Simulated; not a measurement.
# SiCs2F6, r2SCAN: a self-consistent calculation at fixed positions

Program: an electronic-structure code (development build), plane waves with its own PAW datasets. The cell is disordered. It was generated, and needn't be a real material.

## Input

Lengths are in Å, energies in eV and positions fractional. Keys for the starting density, mixing and convergence are left out.

```yaml
crystal:
  lattice:
    - [5.444768, 1.914078, 0.87507]
    - [0.985048, 5.42133, -0.749098]
    - [-0.466072, -0.088627, 6.268928]
  atoms:
    - { symbol: Si, position: [0.308211, 0.036914, 0.67479] }
    - { symbol: Cs, position: [0.303931, 0.187592, 0.197411] }
    - { symbol: Cs, position: [0.998676, 0.713704, 0.792276] }
    - { symbol: F, position: [0.627257, 0.061201, 0.543526] }
    - { symbol: F, position: [0.070416, 0.892125, 0.385092] }
    - { symbol: F, position: [0.730067, 0.283569, 0.67639] }
    - { symbol: F, position: [0.776869, 0.193432, 0.386506] }
    - { symbol: F, position: [0.696645, 0.416135, 0.95409] }
    - { symbol: F, position: [0.525, 0.524533, 0.537578] }
kpoints:
  mp_grid: { grid: [4, 4, 3], shift: [0.5, 0.5, 0.0] }
magnetization:
  spin_polarized: false
scf:
  occupations: { method: fermi_dirac }
  lower_state_search: "off"
hamiltonian:
  pseudopotentials: { kind: paw }
  xc: r2scan
basis:
  ecutwfc: 500
```

## Result

- Free energy: -16855.8727 eV per cell, -1872.8747 eV per atom (its zero depends on the PAW datasets)
- Energy extrapolated to zero smearing: -16855.7682 eV per cell
- Valence electrons: 64
- k-points at the start of the run: 24
- Spin: not polarised

Electrons near each atom are the smooth valence density's integral over a sphere (radii in Å: Si 1.40, Cs 1.40, F 0.96). The spheres may overlap, only waves up to 11 Å⁻¹ are summed, and the values aren't ionic charges.

| Atom | Electrons |
|---|---|
| Si 1 | 2.71 |
| Cs 2 | 6.69 |
| Cs 3 | 6.70 |
| F 4 | 6.73 |
| F 5 | 6.63 |
| F 6 | 6.62 |
| F 7 | 6.65 |
| F 8 | 6.58 |
| F 9 | 6.64 |

Long-wave Fourier components of the smooth valence density, as the integral over the cell of the density times exp(-iG·r), in electrons:

| h k l | d, Å | Re | Im |
|---|---|---|---|
| 0 0 1 | 6.112 | -16.8 | 4.92 |
| 1 0 0 | 5.091 | -3.83 | 14.1 |
| 1 1 0 | 4.861 | 19.4 | 5.13 |
| 0 1 0 | 4.801 | 2.83 | -12.9 |
| 1 0 1 | 4.293 | -4.66 | -7.99 |
| 0 1 -1 | 4.264 | -6.83 | 10.6 |
| 1 1 -1 | 3.922 | -10.8 | -9.35 |
| 1 1 1 | 3.697 | -12.5 | -5.64 |
| 1 0 -1 | 3.617 | 12.7 | -2.14 |
| 0 1 1 | 3.423 | -10.6 | -5.75 |
| 0 0 2 | 3.056 | 6.57 | 3.14 |
| 2 1 0 | 2.906 | -0.30 | 17.8 |
| 0 1 -2 | 2.885 | 1.11 | -2.99 |
| 1 -1 0 | 2.867 | -6.28 | -12.1 |

This state isn't known to be the ground state.
